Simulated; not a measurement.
# Pb2SrAl2, HSE06 with spin-orbit coupling: a self-consistent calculation at fixed positions

Program: an electronic-structure code (development build), plane waves with its own PAW datasets. The cell matches entry 7222882 of the Crystallography Open Database, at 1.004 times its volume per atom.

## Input

Lengths are in Å, energies in eV and positions fractional. Keys for the starting density, mixing and convergence are left out.

```yaml
crystal:
  lattice:
    - [0.0, 4.465797, 0.0]
    - [4.465797, 0.0, 0.0]
    - [2.232899, 2.232899, -5.602272]
  atoms:
    - { symbol: Pb, position: [0.378, 0.378, 0.244] }
    - { symbol: Pb, position: [0.622, 0.622, 0.756] }
    - { symbol: Sr, position: [0.0, 0.0, 0.0] }
    - { symbol: Al, position: [0.75, 0.25, 0.5] }
    - { symbol: Al, position: [0.25, 0.75, 0.5] }
kpoints:
  mp_grid: { grid: [3, 3, 2], shift: [0, 0, 0] }
magnetization:
  noncollinear: true
  spin_orbit: true
scf:
  occupations: { method: cold, width: 0.0111 }
hamiltonian:
  pseudopotentials: { kind: paw_fr }
  xc: hse06
basis:
  ecutwfc: 420
```

## Result

The hybrid ran on the mesh above. Its free energy and density were then corrected to a 4×4×3 mesh, by adding the change that a PBE run showed between the two meshes.

- Free energy: -28462.1690 eV per cell, -5692.4338 eV per atom (its zero depends on the PAW datasets)
- Valence electrons: 44
- k-points at the start of the run: 8
- Spin: spinor wavefunctions, with every site's spin moment under 0.01 μB

Electrons near each atom are the smooth valence density's integral over a sphere (radii in Å: Pb 1.40, Sr 1.40, Al 1.40). The spheres may overlap, only waves up to 11 Å⁻¹ are summed, and the values aren't ionic charges.

| Atom | Electrons |
|---|---|
| Pb 1 | 12.50 |
| Pb 2 | 12.50 |
| Sr 3 | 8.08 |
| Al 4 | 2.21 |
| Al 5 | 2.21 |

Long-wave Fourier components of the smooth valence density, as its integral over the cell times exp(-iG·r), in electrons:

| h k l | d, Å | Re | Im |
|---|---|---|---|
| 0 0 1 | 5.602 | 4.66 | 0.00 |
| 0 1 0 | 4.148 | -7.93 | 0.00 |
| 0 1 1 | 4.148 | -7.92 | 0.00 |
| 1 0 0 | 4.148 | -7.93 | 0.00 |
| 1 0 1 | 4.148 | -7.92 | 0.00 |
| 1 1 1 | 3.158 | 19.5 | 0.00 |
| 1 -1 0 | 3.158 | 19.5 | 0.00 |
| 0 1 2 | 2.865 | 13.8 | 0.00 |
| 0 1 -1 | 2.865 | 13.9 | 0.00 |
| 1 0 2 | 2.865 | 13.8 | 0.00 |
| 1 0 -1 | 2.865 | 13.9 | 0.00 |
| 0 0 2 | 2.801 | -9.22 | 0.00 |
| 1 1 0 | 2.751 | 5.18 | 0.00 |
| 1 1 2 | 2.751 | 5.19 | 0.00 |

This state isn't known to be the ground state.
